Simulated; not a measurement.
# S4GeHgCu2, r2SCAN +U: a self-consistent calculation at fixed positions

Program: an electronic-structure code (development build), plane waves with its own PAW datasets. The cell is strained, with displaced atoms. It was generated, and needn't be a real material.

## Input

Lengths are in Å, energies in eV and positions fractional. Keys for the starting density, mixing and convergence are left out.

```yaml
crystal:
  lattice:
    - [-0.025901, 5.665317, -0.025634]
    - [5.682517, -0.025901, 0.020782]
    - [2.808345, 2.844332, -5.412088]
  atoms:
    - { symbol: S, position: [0.433113, 0.428885, 0.712944] }
    - { symbol: S, position: [0.623653, 0.128984, 0.276871] }
    - { symbol: S, position: [0.833948, 0.857554, 0.72064] }
    - { symbol: S, position: [0.187516, 0.576334, 0.247298] }
    - { symbol: Ge, position: [0.529207, 0.482247, 0.972787] }
    - { symbol: Hg, position: [0.060062, 0.023498, 0.973959] }
    - { symbol: Cu, position: [0.748824, 0.292948, 0.506057] }
    - { symbol: Cu, position: [0.221629, 0.777907, 0.482766] }
kpoints:
  mp_grid: { grid: [4, 4, 4], shift: [0.5, 0.5, 0.0] }
magnetization:
  spin_polarized: true
scf:
  occupations: { method: fermi_dirac, width: 0.0351 }
hamiltonian:
  pseudopotentials: { kind: paw }
  xc: r2scan
  hubbard:
    projectors: all-electron-ortho-atomic
    sites: [{ species: Cu, l: d, u: 5.17, j: 0.55 }]
basis:
  ecutwfc: 500
```

## Result

- Free energy: -35017.7411 eV per cell, -4377.2176 eV per atom (its zero depends on the PAW datasets)
- Energy extrapolated to zero smearing: -35017.7411 eV per cell
- Valence electrons: 96
- k-points at the start of the run: 32
- Spin: collinear, with every site's spin moment under 0.01 μB

Electrons near each atom are the smooth valence density's integral over a sphere (radii in Å: S 1.32, Ge 1.40, Hg 1.40, Cu 1.40). The spheres may overlap, only waves up to 11 Å⁻¹ are summed, and the values aren't ionic charges.

| Atom | Electrons |
|---|---|
| S 1 | 5.54 |
| S 2 | 5.24 |
| S 3 | 5.39 |
| S 4 | 5.35 |
| Ge 5 | 13.20 |
| Hg 6 | 18.46 |
| Cu 7 | 18.69 |
| Cu 8 | 18.49 |

Long-wave Fourier components of the smooth valence density, as the integral over the cell of the density times exp(-iG·r), in electrons:

| h k l | d, Å | Re | Im |
|---|---|---|---|
| 0 0 1 | 5.409 | -8.51 | 3.41 |
| 0 1 0 | 5.046 | 0.99 | -2.96 |
| 1 0 1 | 5.037 | -2.95 | -5.24 |
| 0 1 1 | 5.016 | 6.39 | -3.60 |
| 1 0 0 | 5.000 | 3.40 | -2.60 |
| 1 -1 0 | 4.030 | -4.87 | -13.9 |
| 1 1 1 | 3.994 | -5.80 | -2.48 |
| 1 -1 1 | 3.250 | 52.1 | 19.2 |
| 1 1 2 | 3.215 | 51.4 | -12.3 |
| 1 -1 -1 | 3.214 | 47.6 | -11.9 |
| 1 1 0 | 3.211 | 51.9 | -0.44 |
| 0 1 -1 | 3.055 | 3.27 | -2.77 |
| 1 0 2 | 3.055 | 11.3 | -1.63 |
| 0 1 2 | 3.035 | 0.37 | -0.26 |

This state isn't known to be the ground state.
